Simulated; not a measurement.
# Cl12K4Ti2, PBE: a self-consistent calculation at fixed positions

Program: an electronic-structure code (development build), plane waves with its own PAW datasets. The cell is strained, with displaced atoms. It was generated, and needn't be a real material.

## Input

Lengths are in Å, energies in eV and positions fractional. Keys for the starting density, mixing and convergence are left out.

```yaml
crystal:
  lattice:
    - [-4.893289, 0.032795, 4.792535]
    - [5.073447, -0.017294, 4.972693]
    - [-0.050089, 9.762823, 0.015501]
  atoms:
    - { symbol: Cl, position: [0.235135, 0.765679, 0.510874] }
    - { symbol: Cl, position: [0.786967, 0.234315, 0.003065] }
    - { symbol: Cl, position: [0.004697, 0.01867, 0.228476] }
    - { symbol: Cl, position: [0.540744, 0.557502, 0.760226] }
    - { symbol: Cl, position: [0.226619, 0.73731, 0.98786] }
    - { symbol: Cl, position: [0.741447, 0.247734, 0.480794] }
    - { symbol: Cl, position: [0.988641, 0.022089, 0.76223] }
    - { symbol: Cl, position: [0.516243, 0.504569, 0.264748] }
    - { symbol: Cl, position: [0.268097, 0.256057, 0.97283] }
    - { symbol: Cl, position: [0.760676, 0.707322, 0.502324] }
    - { symbol: Cl, position: [0.242233, 0.286802, 0.492189] }
    - { symbol: Cl, position: [0.763491, 0.749676, 0.020286] }
    - { symbol: K, position: [0.00735, 0.538151, 0.231444] }
    - { symbol: K, position: [0.461331, 0.975391, 0.765242] }
    - { symbol: K, position: [0.978163, 0.498534, 0.765688] }
    - { symbol: K, position: [0.476842, 0.025326, 0.242474] }
    - { symbol: Ti, position: [0.980132, 0.014629, 0.987416] }
    - { symbol: Ti, position: [0.491502, 0.484465, 0.52313] }
kpoints:
  mp_grid: { grid: [3, 3, 2], shift: [0.0, 0.5, 0.0] }
magnetization:
  spin_polarized: false
scf:
  occupations: { method: fermi_dirac, width: 0.1019 }
  lower_state_search: "off"
hamiltonian:
  pseudopotentials: { kind: paw }
  xc: pbe
basis:
  ecutwfc: 420
```

## Result

- Free energy: -24134.6988 eV per cell, -1340.8166 eV per atom (its zero depends on the PAW datasets)
- Energy extrapolated to zero smearing: -24134.6980 eV per cell
- Valence electrons: 144
- k-points at the start of the run: 10
- Spin: not polarised

Electrons near each atom are the smooth valence density's integral over a sphere (radii in Å: Cl 1.28, K 1.40, Ti 1.40). The spheres may overlap, only waves up to 11 Å⁻¹ are summed, and the values aren't ionic charges.

| Atom | Electrons |
|---|---|
| Cl 1 | 6.16 |
| Cl 2 | 6.35 |
| Cl 3 | 6.24 |
| Cl 4 | 6.22 |
| Cl 5 | 6.21 |
| Cl 6 | 6.18 |
| Cl 7 | 6.27 |
| Cl 8 | 6.19 |
| Cl 9 | 6.19 |
| Cl 10 | 6.21 |
| Cl 11 | 6.25 |
| Cl 12 | 6.22 |
| K 13 | 7.80 |
| K 14 | 7.81 |
| K 15 | 7.81 |
| K 16 | 7.79 |
| Ti 17 | 11.27 |
| Ti 18 | 10.83 |

Long-wave Fourier components of the smooth valence density, as its integral over the cell times exp(-iG·r), in electrons:

| h k l | d, Å | Re | Im |
|---|---|---|---|
| 0 0 1 | 9.762 | 4.14 | 2.54 |
| 0 1 0 | 7.103 | -2.23 | 0.72 |
| 1 0 0 | 6.848 | 3.47 | 0.72 |
| 0 1 -1 | 5.756 | 25.1 | 0.78 |
| 0 1 1 | 5.730 | 20.4 | -0.21 |
| 1 0 1 | 5.631 | 23.6 | 0.94 |
| 1 0 -1 | 5.581 | 21.8 | 1.76 |
| 1 -1 0 | 4.981 | 13.3 | -2.56 |
| 0 0 2 | 4.881 | 12.8 | 2.34 |
| 1 1 0 | 4.880 | 12.9 | -2.91 |
| 1 -1 1 | 4.455 | -4.08 | 5.71 |
| 1 -1 -1 | 4.418 | 2.44 | 2.66 |
| 1 1 1 | 4.371 | 5.62 | 1.45 |
| 1 1 -1 | 4.359 | -8.43 | -1.31 |

This state isn't known to be the ground state.
